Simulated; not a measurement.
# B4Fe4Ho2, PBE: a self-consistent calculation at fixed positions

Program: an electronic-structure code (development build), plane waves with its own PAW datasets. The cell is a slab in vacuum. It was generated, and needn't be a real material.

## Input

Lengths are in Å, energies in eV and positions fractional. Keys for the starting density, mixing and convergence are left out.

```yaml
crystal:
  lattice:
    - [3.529629, 0.0, 0.0]
    - [1.794017, 5.0478, 0.0]
    - [0.0, 0.0, 23.07280764]
  atoms:
    - { symbol: B, position: [0.510605, 0.132027, 0.40328622] }
    - { symbol: B, position: [0.503182, 0.895247, 0.55068177] }
    - { symbol: B, position: [0.634155, 0.717075, 0.36839903] }
    - { symbol: B, position: [0.74265, 0.479814, 0.50659531] }
    - { symbol: Fe, position: [0.322285, 0.297216, 0.49830808], spin: 4.0 }
    - { symbol: Fe, position: [0.430313, 0.012907, 0.63160097], spin: 4.0 }
    - { symbol: Fe, position: [0.839117, 0.370904, 0.42614693], spin: 4.0 }
    - { symbol: Fe, position: [0.91782, 0.099396, 0.56758581], spin: 4.0 }
    - { symbol: Ho, position: [0.117631, 0.870056, 0.45991022], spin: 4.0 }
    - { symbol: Ho, position: [0.15824, 0.592844, 0.59355927], spin: 4.0 }
kpoints:
  mp_grid: { grid: [5, 4, 1], shift: [0.0, 0.5, 0.0] }
magnetization:
  spin_polarized: true
scf:
  occupations: { method: fermi_dirac, width: 0.0114 }
hamiltonian:
  pseudopotentials: { kind: paw }
  xc: pbe
efield:
  axis: 3
  dipole_correction: true
basis:
  ecutwfc: 420
```

## Result

- Free energy: -41178.2929 eV per cell, -4117.8293 eV per atom (its zero depends on the PAW datasets)
- Energy extrapolated to zero smearing: -41178.2920 eV per cell
- Valence electrons: 118
- k-points at the start of the run: 10
- Spin: collinear
- Total spin moment of the cell: about 11.6 μB

Electrons near each atom are the smooth valence density's integral over a sphere (radii in Å: B 1.15, Fe 1.40, Ho 1.40). The spheres may overlap, only waves up to 11 Å⁻¹ are summed, and the values aren't ionic charges. The spin moments are the program's own, from other spheres that don't overlap.

| Atom | Electrons | Spin moment, μB |
|---|---|---|
| B 1 | 2.55 | -0.06 |
| B 2 | 3.07 | -0.09 |
| B 3 | 2.18 | -0.14 |
| B 4 | 3.08 | -0.05 |
| Fe 5 | 16.39 | 0.68 |
| Fe 6 | 15.73 | 2.01 |
| Fe 7 | 16.17 | 0.62 |
| Fe 8 | 16.29 | 1.21 |
| Ho 9 | 19.09 | 3.71 |
| Ho 10 | 19.10 | 3.65 |

Long-wave Fourier components of the smooth valence density, as its integral over the cell times exp(-iG·r), in electrons:

| h k l | d, Å | Re | Im |
|---|---|---|---|
| 0 0 1 | 23.073 | -103 | 14.5 |
| 0 0 2 | 11.536 | 65.3 | -19.8 |
| 0 0 3 | 7.691 | -22.2 | 12.5 |
| 0 0 4 | 5.768 | -9.76 | 3.22 |
| 0 1 0 | 5.048 | 9.63 | -9.11 |
| 0 1 1 | 4.931 | -9.43 | 17.6 |
| 0 1 -1 | 4.931 | -4.46 | 1.12 |
| 0 1 2 | 4.625 | 5.14 | -20.8 |
| 0 1 -2 | 4.625 | -3.01 | 1.21 |
| 0 0 5 | 4.615 | 23.0 | -19.0 |
| 0 1 3 | 4.220 | -0.55 | 16.3 |
| 0 1 -3 | 4.220 | 7.02 | 2.82 |
| 0 0 6 | 3.845 | -20.5 | 27.3 |
| 0 1 4 | 3.799 | -1.58 | -7.16 |

This state isn't known to be the ground state. An open f shell has many self-consistent states, and a run often ends in a higher one.
